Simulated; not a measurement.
# S8CuFeCr4, r2SCAN: a self-consistent calculation at fixed positions

Program: an electronic-structure code (development build), plane waves with its own PAW datasets. The cell is strained, with displaced atoms. It was generated, and needn't be a real material.

## Input

Lengths are in Å, energies in eV and positions fractional. Keys for the starting density, mixing and convergence are left out.

```yaml
crystal:
  lattice:
    - [-0.020479, 4.976366, 5.023925]
    - [5.000662, 0.002012, 5.001435]
    - [4.933756, 4.886969, 0.068918]
  atoms:
    - { symbol: S, position: [0.600608, 0.596617, 0.667582] }
    - { symbol: S, position: [0.162882, 0.606831, 0.559705] }
    - { symbol: S, position: [0.64357, 0.591274, 0.15899] }
    - { symbol: S, position: [0.659217, 0.130973, 0.629786] }
    - { symbol: S, position: [0.117814, 0.117791, 0.116734] }
    - { symbol: S, position: [0.553979, 0.19531, 0.179276] }
    - { symbol: S, position: [0.116199, 0.133921, 0.653323] }
    - { symbol: S, position: [0.145861, 0.590112, 0.147088] }
    - { symbol: Cu, position: [0.734466, 0.712981, 0.786506] }
    - { symbol: Fe, position: [0.967342, 0.999925, 0.0122] }
    - { symbol: Cr, position: [0.364276, 0.39194, 0.368672] }
    - { symbol: Cr, position: [0.84802, 0.400139, 0.3974] }
    - { symbol: Cr, position: [0.349917, 0.418646, 0.894242] }
    - { symbol: Cr, position: [0.391371, 0.834932, 0.410881] }
kpoints:
  mp_grid: { grid: [3, 3, 3], shift: [0.5, 0.0, 0.5] }
magnetization:
  spin_polarized: false
scf:
  occupations: { method: gaussian, width: 0.2587 }
  lower_state_search: "off"
hamiltonian:
  pseudopotentials: { kind: paw }
  xc: r2scan
basis:
  ecutwfc: 500
```

## Result

- Free energy: -31894.4312 eV per cell, -2278.1737 eV per atom (its zero depends on the PAW datasets)
- Energy extrapolated to zero smearing: -31894.1043 eV per cell
- Valence electrons: 139
- k-points at the start of the run: 14
- Spin: not polarised

Electrons near each atom are the smooth valence density's integral over a sphere (radii in Å: S 1.32, Cu 1.40, Fe 1.40, Cr 1.40). The spheres may overlap, only waves up to 11 Å⁻¹ are summed, and the values aren't ionic charges.

| Atom | Electrons |
|---|---|
| S 1 | 5.73 |
| S 2 | 5.60 |
| S 3 | 5.61 |
| S 4 | 5.29 |
| S 5 | 5.29 |
| S 6 | 5.77 |
| S 7 | 5.48 |
| S 8 | 5.69 |
| Cu 9 | 18.86 |
| Fe 10 | 15.97 |
| Cr 11 | 14.49 |
| Cr 12 | 13.51 |
| Cr 13 | 13.60 |
| Cr 14 | 13.18 |

Long-wave Fourier components of the smooth valence density, as the integral over the cell of the density times exp(-iG·r), in electrons:

| h k l | d, Å | Re | Im |
|---|---|---|---|
| 1 0 0 | 5.781 | -6.83 | 1.26 |
| 1 1 1 | 5.748 | 4.63 | 3.49 |
| 0 1 0 | 5.745 | -17.7 | 2.63 |
| 0 0 1 | 5.643 | -2.31 | -1.37 |
| 1 1 0 | 4.977 | 4.86 | -2.56 |
| 0 1 1 | 4.977 | -3.00 | 1.09 |
| 1 0 1 | 4.929 | -1.32 | 3.26 |
| 1 2 1 | 3.536 | 24.4 | -4.57 |
| 2 1 1 | 3.535 | 26.2 | -2.06 |
| 1 -1 0 | 3.534 | 29.0 | 6.31 |
| 1 0 -1 | 3.503 | 28.7 | 3.21 |
| 1 1 2 | 3.471 | 26.1 | -3.25 |
| 0 1 -1 | 3.470 | 27.3 | 0.19 |
| 2 2 1 | 3.017 | 16.1 | 32.6 |

This state isn't known to be the ground state. Spin polarisation was switched off, and a magnetic state may lie much lower.
